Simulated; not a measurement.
# Os3Tb3In9, a composed functional: a self-consistent calculation at fixed positions

Program: an electronic-structure code (development build), plane waves with its own PAW datasets. The cell is a known structure type with other elements put in, then strained and with its atoms displaced. It was generated, and needn't be a real material.

## Input

Lengths are in Å, energies in eV and positions fractional. Keys for the starting density, mixing and convergence are left out.

```yaml
crystal:
  lattice:
    - [6.860225, 0.009542, -0.005477]
    - [0.009542, 6.816952, -0.076047]
    - [-0.005477, -0.076047, 6.936247]
  atoms:
    - { symbol: Os, position: [0.976706, 0.509732, 0.501025] }
    - { symbol: Os, position: [0.520342, 0.981395, 0.52768] }
    - { symbol: Os, position: [0.494823, 0.476574, 0.99268] }
    - { symbol: Tb, position: [0.497198, 0.995363, 0.993508] }
    - { symbol: Tb, position: [0.002005, 0.491721, 0.975405] }
    - { symbol: Tb, position: [0.982755, 0.982132, 0.496245] }
    - { symbol: In, position: [0.989599, 0.012574, 0.026473] }
    - { symbol: In, position: [0.28396, 0.288696, 0.291053] }
    - { symbol: In, position: [0.71359, 0.293142, 0.267303] }
    - { symbol: In, position: [0.709987, 0.704591, 0.314998] }
    - { symbol: In, position: [0.279531, 0.716198, 0.303643] }
    - { symbol: In, position: [0.30168, 0.703918, 0.699666] }
    - { symbol: In, position: [0.721282, 0.712501, 0.682882] }
    - { symbol: In, position: [0.689188, 0.267147, 0.696327] }
    - { symbol: In, position: [0.294264, 0.304843, 0.717305] }
kpoints:
  mp_grid: { grid: [3, 3, 3], shift: [0.0, 0.5, 0.0] }
magnetization:
  spin_polarized: false
scf:
  occupations: { method: fermi_dirac, width: 0.0407 }
  lower_state_search: "off"
hamiltonian:
  pseudopotentials: { kind: paw }
  xc:
    exchange: { pbe: { weight: 1.0, kappa: 0.876, mu: 0.2608 } }
    correlation: pbesol
basis:
  ecutwfc: 420
```

## Result

- Free energy: -115177.7216 eV per cell, -7678.5148 eV per atom (its zero depends on the PAW datasets)
- Energy extrapolated to zero smearing: -115177.5964 eV per cell
- Valence electrons: 222
- k-points at the start of the run: 14
- Spin: not polarised

Electrons near each atom are the smooth valence density's integral over a sphere (radii in Å: Os 1.40, Tb 1.40, In 1.40). The spheres may overlap, only waves up to 11 Å⁻¹ are summed, and the values aren't ionic charges.

| Atom | Electrons |
|---|---|
| Os 1 | 14.86 |
| Os 2 | 14.94 |
| Os 3 | 14.75 |
| Tb 4 | 16.90 |
| Tb 5 | 16.89 |
| Tb 6 | 16.97 |
| In 7 | 11.46 |
| In 8 | 11.58 |
| In 9 | 11.68 |
| In 10 | 11.83 |
| In 11 | 11.64 |
| In 12 | 11.74 |
| In 13 | 11.93 |
| In 14 | 11.79 |
| In 15 | 11.76 |

Long-wave Fourier components of the smooth valence density, as its integral over the cell times exp(-iG·r), in electrons:

| h k l | d, Å | Re | Im |
|---|---|---|---|
| 0 0 1 | 6.935 | -13.0 | 3.82 |
| 1 0 0 | 6.860 | -9.20 | 5.37 |
| 0 1 0 | 6.816 | -8.47 | 1.03 |
| 0 1 -1 | 4.916 | -11.2 | -10.7 |
| 1 0 -1 | 4.881 | -12.7 | -1.11 |
| 1 0 1 | 4.873 | -11.8 | -12.5 |
| 1 1 0 | 4.842 | -13.5 | 6.63 |
| 1 -1 0 | 4.828 | -12.3 | 1.78 |
| 0 1 1 | 4.808 | -12.1 | -14.3 |
| 1 1 -1 | 4.002 | 7.09 | 5.73 |
| 1 -1 1 | 3.990 | -4.11 | -4.88 |
| 1 1 1 | 3.939 | -1.85 | -7.58 |
| 1 -1 -1 | 3.936 | 0.85 | 4.74 |
| 0 0 2 | 3.467 | 21.5 | -2.48 |

This state isn't known to be the ground state.
